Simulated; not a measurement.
# Ca4Pr4Pt4, r2SCAN: a self-consistent calculation at fixed positions

Program: an electronic-structure code (development build), plane waves with its own PAW datasets. The cell is a known structure type with other elements put in, at an estimated volume. It was generated, and needn't be a real material.

## Input

Lengths are in Å, energies in eV and positions fractional. Keys for the starting density, mixing and convergence are left out.

```yaml
crystal:
  lattice:
    - [7.718511, 0.0, 0.0]
    - [0.0, 4.758531, 0.0]
    - [0.0, 0.0, 8.160091]
  atoms:
    - { symbol: Ca, position: [0.0088, 0.25, 0.6911] }
    - { symbol: Ca, position: [0.4912, 0.75, 0.1911] }
    - { symbol: Ca, position: [0.5088, 0.25, 0.8089] }
    - { symbol: Ca, position: [0.9912, 0.75, 0.3089] }
    - { symbol: Pr, position: [0.1704, 0.25, 0.0788] }
    - { symbol: Pr, position: [0.3296, 0.75, 0.5788] }
    - { symbol: Pr, position: [0.6704, 0.25, 0.4212] }
    - { symbol: Pr, position: [0.8296, 0.75, 0.9212] }
    - { symbol: Pt, position: [0.2983, 0.25, 0.4014] }
    - { symbol: Pt, position: [0.2017, 0.75, 0.9014] }
    - { symbol: Pt, position: [0.7983, 0.25, 0.0986] }
    - { symbol: Pt, position: [0.7017, 0.75, 0.5986] }
kpoints:
  mp_grid: { grid: [3, 4, 3], shift: [0.5, 0.5, 0.0] }
magnetization:
  spin_polarized: false
scf:
  occupations: { method: gaussian, width: 0.1958 }
  lower_state_search: standard
hamiltonian:
  pseudopotentials: { kind: paw }
  xc: r2scan
basis:
  ecutwfc: 500
```

## Result

- Free energy: -85232.2923 eV per cell, -7102.6910 eV per atom (its zero depends on the PAW datasets)
- Energy extrapolated to zero smearing: -85231.8827 eV per cell
- Valence electrons: 164
- k-points at the start of the run: 18 (the crystal's symmetry wasn't imposed)
- Spin: not polarised

Electrons near each atom are the smooth valence density's integral over a sphere (radii in Å: Ca 1.40, Pr 1.40, Pt 1.40). The spheres may overlap, only waves up to 11 Å⁻¹ are summed, and the values aren't ionic charges.

| Atom | Electrons |
|---|---|
| Ca 1 | 8.45 |
| Ca 2 | 8.45 |
| Ca 3 | 8.45 |
| Ca 4 | 8.45 |
| Pr 5 | 10.62 |
| Pr 6 | 10.62 |
| Pr 7 | 10.62 |
| Pr 8 | 10.62 |
| Pt 9 | 17.12 |
| Pt 10 | 17.12 |
| Pt 11 | 17.12 |
| Pt 12 | 17.12 |

Long-wave Fourier components of the smooth valence density, as its integral over the cell times exp(-iG·r), in electrons:

| h k l | d, Å | Re | Im |
|---|---|---|---|
| 1 0 1 | 5.607 | 20.2 | 0.00 |
| 1 0 -1 | 5.607 | 20.2 | 0.00 |
| 0 1 1 | 4.111 | -21.1 | 0.00 |
| 0 1 -1 | 4.111 | 21.1 | 0.00 |
| 0 0 2 | 4.080 | 14.7 | 0.00 |
| 2 0 0 | 3.859 | -33.0 | 0.00 |
| 1 1 1 | 3.628 | 18.3 | 0.00 |
| 1 1 -1 | 3.628 | 18.3 | 0.00 |
| 1 -1 1 | 3.628 | -18.3 | 0.00 |
| 1 -1 -1 | 3.628 | -18.3 | 0.00 |
| 1 0 2 | 3.607 | 24.3 | 0.00 |
| 1 0 -2 | 3.607 | -24.3 | 0.00 |
| 2 0 1 | 3.489 | 8.22 | 0.00 |
| 2 0 -1 | 3.489 | -8.22 | 0.00 |

This state isn't known to be the ground state.
